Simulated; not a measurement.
# SnS4Cu2Pb, a composed functional: a self-consistent calculation at fixed positions

Program: an electronic-structure code (development build), plane waves with its own PAW datasets. The cell is a known structure type with other elements put in, at an estimated volume. It was generated, and needn't be a real material.

## Input

Lengths are in Å, energies in eV and positions fractional. Keys for the starting density, mixing and convergence are left out.

```yaml
crystal:
  lattice:
    - [0.0, 5.627183, 0.0]
    - [5.627183, 0.0, 0.0]
    - [2.813591, 2.813591, -5.511478]
  atoms:
    - { symbol: Sn, position: [0.5, 0.5, 0.0] }
    - { symbol: S, position: [0.3973, 0.3973, 0.7236] }
    - { symbol: S, position: [0.6027, 0.1209, 0.2764] }
    - { symbol: S, position: [0.8791, 0.8791, 0.7236] }
    - { symbol: S, position: [0.1209, 0.6027, 0.2764] }
    - { symbol: Cu, position: [0.75, 0.25, 0.5] }
    - { symbol: Cu, position: [0.25, 0.75, 0.5] }
    - { symbol: Pb, position: [0.0, 0.0, 0.0] }
kpoints:
  mp_grid: { grid: [4, 4, 3], shift: [0.0, 0.0, 0.5] }
magnetization:
  spin_polarized: false
scf:
  occupations: { method: fermi_dirac }
  lower_state_search: "off"
hamiltonian:
  pseudopotentials: { kind: paw }
  xc: { exchange: rpw86, correlation: pbe }
basis:
  ecutwfc: 420
```

## Result

- Free energy: -35037.7873 eV per cell, -4379.7234 eV per atom (its zero depends on the PAW datasets)
- Energy extrapolated to zero smearing: -35037.7636 eV per cell
- Valence electrons: 90
- k-points at the start of the run: 17
- Spin: not polarised

Electrons near each atom are the smooth valence density's integral over a sphere (radii in Å: Sn 1.40, S 1.32, Cu 1.40, Pb 1.40). The spheres may overlap, only waves up to 11 Å⁻¹ are summed, and the values aren't ionic charges.

| Atom | Electrons |
|---|---|
| Sn 1 | 12.32 |
| S 2 | 5.46 |
| S 3 | 5.46 |
| S 4 | 5.46 |
| S 5 | 5.46 |
| Cu 6 | 18.62 |
| Cu 7 | 18.62 |
| Pb 8 | 12.13 |

Long-wave Fourier components of the smooth valence density, as its integral over the cell times exp(-iG·r), in electrons:

| h k l | d, Å | Re | Im |
|---|---|---|---|
| 0 0 1 | 5.511 | -15.2 | 0.00 |
| 0 1 1 | 5.012 | -0.94 | 0.00 |
| 1 0 1 | 5.012 | -0.94 | 0.00 |
| 0 1 0 | 5.012 | -0.94 | 0.00 |
| 1 0 0 | 5.012 | -0.94 | 0.00 |
| 1 1 1 | 3.979 | -13.0 | 0.00 |
| 1 -1 0 | 3.979 | -13.0 | 0.00 |
| 1 1 2 | 3.226 | 46.6 | -11.8 |
| 1 1 0 | 3.226 | 46.6 | 11.8 |
| 1 -1 1 | 3.226 | 46.6 | 11.8 |
| 1 -1 -1 | 3.226 | 46.6 | -11.8 |
| 0 1 2 | 3.076 | 0.03 | 0.00 |
| 0 1 -1 | 3.076 | 0.03 | 0.00 |
| 1 0 2 | 3.076 | 0.03 | 0.00 |

This state isn't known to be the ground state.
